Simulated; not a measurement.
# Ir4Zn2Se8, a composed functional: a self-consistent calculation at fixed positions

Program: an electronic-structure code (development build), plane waves with its own PAW datasets. The cell is a known structure type with other elements put in, then strained and with its atoms displaced. It was generated, and needn't be a real material.

## Input

Lengths are in Å, energies in eV and positions fractional. Keys for the starting density, mixing and convergence are left out.

```yaml
crystal:
  lattice:
    - [0.02948, 5.2368, 5.28172]
    - [5.363717, -0.017937, 5.329137]
    - [5.324647, 5.245147, 0.021133]
  atoms:
    - { symbol: Ir, position: [0.998743, 0.985307, 0.030238] }
    - { symbol: Ir, position: [0.512585, 0.016635, 0.980572] }
    - { symbol: Ir, position: [0.00547, 0.027147, 0.484579] }
    - { symbol: Ir, position: [0.014381, 0.498944, 0.99838] }
    - { symbol: Zn, position: [0.367963, 0.370863, 0.408205] }
    - { symbol: Zn, position: [0.621767, 0.638536, 0.603714] }
    - { symbol: Se, position: [0.236744, 0.235712, 0.249899] }
    - { symbol: Se, position: [0.210346, 0.749913, 0.759678] }
    - { symbol: Se, position: [0.230351, 0.264455, 0.788501] }
    - { symbol: Se, position: [0.755492, 0.215565, 0.776885] }
    - { symbol: Se, position: [0.776852, 0.226766, 0.254328] }
    - { symbol: Se, position: [0.776133, 0.754263, 0.767274] }
    - { symbol: Se, position: [0.240301, 0.776365, 0.229169] }
    - { symbol: Se, position: [0.783083, 0.731113, 0.193129] }
kpoints:
  mp_grid: { grid: [3, 3, 3], shift: [0.0, 0.0, 0.0] }
magnetization:
  spin_polarized: false
scf:
  occupations: { method: fermi_dirac, width: 0.0518 }
  lower_state_search: "off"
hamiltonian:
  pseudopotentials: { kind: paw }
  xc: { exchange: r2scan, correlation: pbe }
basis:
  ecutwfc: 500
```

## Result

- Free energy: -98263.1878 eV per cell, -7018.7991 eV per atom (its zero depends on the PAW datasets)
- Energy extrapolated to zero smearing: -98263.1878 eV per cell
- Valence electrons: 220
- k-points at the start of the run: 14
- Spin: not polarised

Electrons near each atom are the smooth valence density's integral over a sphere (radii in Å: Ir 1.40, Zn 1.40, Se 1.40). The spheres may overlap, only waves up to 11 Å⁻¹ are summed, and the values aren't ionic charges.

| Atom | Electrons |
|---|---|
| Ir 1 | 16.00 |
| Ir 2 | 16.02 |
| Ir 3 | 16.07 |
| Ir 4 | 16.35 |
| Zn 5 | 11.28 |
| Zn 6 | 11.09 |
| Se 7 | 15.33 |
| Se 8 | 15.26 |
| Se 9 | 15.33 |
| Se 10 | 15.26 |
| Se 11 | 15.26 |
| Se 12 | 15.20 |
| Se 13 | 15.26 |
| Se 14 | 15.40 |

Long-wave Fourier components of the smooth valence density, as its integral over the cell times exp(-iG·r), in electrons:

| h k l | d, Å | Re | Im |
|---|---|---|---|
| 0 1 0 | 6.150 | 21.1 | -2.05 |
| 1 1 1 | 6.122 | -32.7 | 1.75 |
| 0 0 1 | 6.090 | 26.5 | -1.30 |
| 1 0 0 | 6.077 | 30.1 | -1.13 |
| 0 1 1 | 5.329 | 0.38 | 1.32 |
| 1 1 0 | 5.295 | -1.63 | 7.51 |
| 1 0 1 | 5.250 | 3.29 | -2.16 |
| 1 2 1 | 3.780 | -17.7 | 1.57 |
| 1 -1 0 | 3.743 | 19.1 | 0.60 |
| 0 1 -1 | 3.737 | 19.3 | 9.00 |
| 1 1 2 | 3.737 | -22.5 | -3.65 |
| 1 0 -1 | 3.732 | 21.4 | 7.69 |
| 2 1 1 | 3.719 | -21.3 | 0.72 |
| 0 2 1 | 3.222 | 19.9 | -0.44 |

This state isn't known to be the ground state.
